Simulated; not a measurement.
# Ag2I2, a composed functional: a self-consistent calculation at fixed positions

Program: an electronic-structure code (development build), plane waves with its own PAW datasets. The cell is a known structure type with other elements put in, at an estimated volume. It was generated, and needn't be a real material.

## Input

Lengths are in Å, energies in eV and positions fractional. Keys for the starting density, mixing and convergence are left out.

```yaml
crystal:
  lattice:
    - [0.0, 4.774049, 0.0]
    - [4.774049, 0.0, 0.0]
    - [2.387024, 2.387024, -5.629081]
  atoms:
    - { symbol: Ag, position: [0.116, 0.116, 0.768] }
    - { symbol: Ag, position: [0.884, 0.884, 0.232] }
    - { symbol: I, position: [0.347, 0.347, 0.306] }
    - { symbol: I, position: [0.653, 0.653, 0.694] }
kpoints:
  mp_grid: { grid: [3, 3, 2], shift: [0, 0, 0] }
magnetization:
  spin_polarized: false
scf:
  occupations: { method: gaussian, width: 0.1325 }
hamiltonian:
  pseudopotentials: { kind: paw }
  xc:
    exchange: hjs_pbesol
    correlation: pbesol
    exx: { coeff: 0.32, omega: 0.208 }
basis:
  ecutwfc: 420
```

## Result

The hybrid ran on the mesh above. Its free energy and density were then corrected to a 4×4×3 mesh, by adding the change that a PBEsol run showed between the two meshes.

- Free energy: -30031.8582 eV per cell, -7507.9646 eV per atom (its zero depends on the PAW datasets)
- Valence electrons: 72
- k-points at the start of the run: 8
- Spin: not polarised

Electrons near each atom are the smooth valence density's integral over a sphere (radii in Å: Ag 1.40, I 1.40). The spheres may overlap, only waves up to 11 Å⁻¹ are summed, and the values aren't ionic charges.

| Atom | Electrons |
|---|---|
| Ag 1 | 17.94 |
| Ag 2 | 17.94 |
| I 3 | 15.11 |
| I 4 | 15.11 |

Long-wave Fourier components of the smooth valence density, as its integral over the cell times exp(-iG·r), in electrons:

| h k l | d, Å | Re | Im |
|---|---|---|---|
| 0 0 1 | 5.629 | -6.27 | 0.00 |
| 0 1 1 | 4.395 | 8.06 | 0.00 |
| 1 0 1 | 4.395 | 8.06 | 0.00 |
| 0 1 0 | 4.395 | 8.06 | 0.00 |
| 1 0 0 | 4.395 | 8.06 | 0.00 |
| 1 1 1 | 3.376 | 49.5 | 0.00 |
| 1 -1 0 | 3.376 | 49.4 | 0.00 |
| 0 1 2 | 2.950 | 4.78 | 0.00 |
| 0 1 -1 | 2.950 | 4.77 | 0.00 |
| 1 0 2 | 2.950 | 4.78 | 0.00 |
| 1 0 -1 | 2.950 | 4.77 | 0.00 |
| 1 1 0 | 2.895 | -3.99 | 0.00 |
| 1 1 2 | 2.895 | -4.00 | 0.00 |
| 1 -1 1 | 2.895 | -3.99 | 0.00 |

This state isn't known to be the ground state.
